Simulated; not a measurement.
# C8H10, PBE: a self-consistent calculation at fixed positions

Program: an electronic-structure code (development build), plane waves with its own PAW datasets. The system is an isolated atom, molecule or cluster in a periodic box.

## Input

Lengths are in Å, energies in eV and positions fractional. Keys for the starting density, mixing and convergence are left out.

```yaml
crystal:
  lattice:
    - [15.53329, 0.0, 0.0]
    - [0.0, 15.011509, 0.0]
    - [0.0, 0.0, 17.052709]
  atoms:
    - { symbol: C, position: [0.58627009, 0.423099259, 0.477834551] }
    - { symbol: C, position: [0.591584149, 0.416355085, 0.559570542] }
    - { symbol: C, position: [0.532932306, 0.466259564, 0.606726089] }
    - { symbol: C, position: [0.474577949, 0.521133582, 0.572144663] }
    - { symbol: C, position: [0.466955062, 0.528554873, 0.491133037] }
    - { symbol: C, position: [0.525265698, 0.479102434, 0.442960977] }
    - { symbol: C, position: [0.52048269, 0.485062102, 0.354832823] }
    - { symbol: C, position: [0.409429964, 0.57435248, 0.622613584] }
    - { symbol: H, position: [0.629783017, 0.38534316, 0.442131361] }
    - { symbol: H, position: [0.63914736, 0.373395424, 0.586367771] }
    - { symbol: H, position: [0.537738546, 0.459944966, 0.669156288] }
    - { symbol: H, position: [0.422208988, 0.570614166, 0.463029497] }
    - { symbol: H, position: [0.467081404, 0.446497745, 0.333405102] }
    - { symbol: H, position: [0.57907448, 0.461406945, 0.328700193] }
    - { symbol: H, position: [0.510823565, 0.556034301, 0.338691764] }
    - { symbol: H, position: [0.442594871, 0.601129629, 0.671299807] }
    - { symbol: H, position: [0.36085264, 0.530976832, 0.643107437] }
    - { symbol: H, position: [0.382473208, 0.626604576, 0.589157299] }
kpoints:
  mp_grid: { grid: [1, 1, 1], shift: [0.0, 0.0, 0.0] }
magnetization:
  spin_polarized: false
scf:
  occupations: { method: fixed }
  lower_state_search: "off"
hamiltonian:
  pseudopotentials: { kind: paw }
  xc: pbe
basis:
  ecutwfc: 420
```

## Result

- Free energy: -2167.5788 eV per cell, -120.4210 eV per atom (its zero depends on the PAW datasets)
- Valence electrons: 42
- k-points at the start of the run: 1
- Spin: not polarised

Electrons near each atom are the smooth valence density's integral over a sphere (radii in Å: C 1.06, H 0.66). The spheres may overlap, only waves up to 11 Å⁻¹ are summed, and the values aren't ionic charges.

| Atom | Electrons |
|---|---|
| C 1 | 4.70 |
| C 2 | 4.62 |
| C 3 | 4.73 |
| C 4 | 4.75 |
| C 5 | 4.69 |
| C 6 | 4.66 |
| C 7 | 4.67 |
| C 8 | 4.72 |
| H 9 | 0.90 |
| H 10 | 0.88 |
| H 11 | 0.90 |
| H 12 | 0.92 |
| H 13 | 0.89 |
| H 14 | 0.90 |
| H 15 | 0.85 |
| H 16 | 0.92 |
| H 17 | 0.92 |
| H 18 | 0.92 |

Long-wave Fourier components of the smooth valence density, as its integral over the cell times exp(-iG·r), in electrons:

| h k l | d, Å | Re | Im |
|---|---|---|---|
| 0 0 1 | 17.053 | -33.7 | 3.51 |
| 1 0 0 | 15.533 | -37.5 | 2.37 |
| 0 1 0 | 15.011 | -38.2 | -2.43 |
| 1 0 1 | 11.483 | 32.3 | -4.98 |
| 1 0 -1 | 11.483 | 27.6 | -0.12 |
| 0 1 1 | 11.268 | 28.9 | -0.15 |
| 0 1 -1 | 11.268 | 32.2 | 5.23 |
| 1 1 0 | 10.794 | 39.7 | 0.01 |
| 1 -1 0 | 10.794 | 28.9 | -3.89 |
| 1 1 1 | 9.121 | -32.7 | 3.41 |
| 1 1 -1 | 9.121 | -31.2 | -3.30 |
| 1 -1 1 | 9.121 | -26.4 | 4.28 |
| 1 -1 -1 | 9.121 | -19.3 | 3.85 |
| 0 0 2 | 8.526 | 15.1 | -6.11 |

This state isn't known to be the ground state.
